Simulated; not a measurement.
# O6K6F2C2, r2SCAN: a self-consistent calculation at fixed positions

Program: an electronic-structure code (development build), plane waves with its own PAW datasets. The cell is a known structure type with other elements put in, at an estimated volume. It was generated, and needn't be a real material.

## Input

Lengths are in Å, energies in eV and positions fractional. Keys for the starting density, mixing and convergence are left out.

```yaml
crystal:
  lattice:
    - [4.004991, 6.749144, 0.0]
    - [-3.89662, 6.749144, 0.0]
    - [0.0, 0.0, 6.38547]
  atoms:
    - { symbol: O, position: [0.6764, 0.5051, 0.25] }
    - { symbol: O, position: [0.3236, 0.4949, 0.75] }
    - { symbol: O, position: [0.8114, 0.1746, 0.25] }
    - { symbol: O, position: [0.1886, 0.8254, 0.75] }
    - { symbol: O, position: [0.0142, 0.3028, 0.25] }
    - { symbol: O, position: [0.9858, 0.6972, 0.75] }
    - { symbol: K, position: [0.25, 0.908, 0.25] }
    - { symbol: K, position: [0.75, 0.092, 0.75] }
    - { symbol: K, position: [0.8417, 0.7471, 0.25] }
    - { symbol: K, position: [0.1583, 0.2529, 0.75] }
    - { symbol: F, position: [0.5, 0.0, 0.0] }
    - { symbol: F, position: [0.5, 0.0, 0.5] }
    - { symbol: C, position: [0.8303, 0.3271, 0.25] }
    - { symbol: C, position: [0.1697, 0.6729, 0.75] }
    - { symbol: K, position: [0.4074, 0.3437, 0.25] }
    - { symbol: K, position: [0.5926, 0.6563, 0.75] }
kpoints:
  mp_grid: { grid: [3, 3, 3], shift: [0.5, 0.5, 0.0] }
magnetization:
  spin_polarized: false
scf:
  occupations: { method: fermi_dirac }
  lower_state_search: "off"
hamiltonian:
  pseudopotentials: { kind: paw }
  xc: r2scan
basis:
  ecutwfc: 500
```

## Result

- Free energy: -14799.8537 eV per cell, -924.9909 eV per atom (its zero depends on the PAW datasets)
- Energy extrapolated to zero smearing: -14799.8537 eV per cell
- Valence electrons: 112
- k-points at the start of the run: 10
- Spin: not polarised

Electrons near each atom are the smooth valence density's integral over a sphere (radii in Å: O 0.95, K 1.40, F 0.96, C 1.06). The spheres may overlap, only waves up to 11 Å⁻¹ are summed, and the values aren't ionic charges.

| Atom | Electrons |
|---|---|
| O 1 | 5.90 |
| O 2 | 5.90 |
| O 3 | 5.97 |
| O 4 | 5.97 |
| O 5 | 5.84 |
| O 6 | 5.84 |
| K 7 | 7.80 |
| K 8 | 7.80 |
| K 9 | 7.80 |
| K 10 | 7.80 |
| F 11 | 6.68 |
| F 12 | 6.68 |
| C 13 | 5.65 |
| C 14 | 5.65 |
| K 15 | 7.80 |
| K 16 | 7.80 |

Long-wave Fourier components of the smooth valence density, as the integral over the cell of the density times exp(-iG·r), in electrons:

| h k l | d, Å | Re | Im |
|---|---|---|---|
| 1 0 0 | 6.843 | -4.40 | 0.00 |
| 0 1 0 | 6.795 | 4.78 | 0.00 |
| 1 1 0 | 6.749 | -3.20 | 0.00 |
| 1 0 1 | 4.669 | 14.6 | 0.00 |
| 1 0 -1 | 4.669 | -14.6 | 0.00 |
| 0 1 1 | 4.653 | -15.4 | 0.00 |
| 0 1 -1 | 4.653 | 15.4 | 0.00 |
| 1 1 1 | 4.638 | -14.7 | 0.00 |
| 1 1 -1 | 4.638 | 14.7 | 0.00 |
| 1 -1 0 | 3.951 | -6.92 | 0.00 |
| 2 1 0 | 3.924 | 7.04 | 0.00 |
| 1 2 0 | 3.897 | -8.33 | 0.00 |
| 2 0 0 | 3.421 | -4.75 | 0.00 |
| 0 2 0 | 3.398 | -4.89 | 0.00 |

This state isn't known to be the ground state.
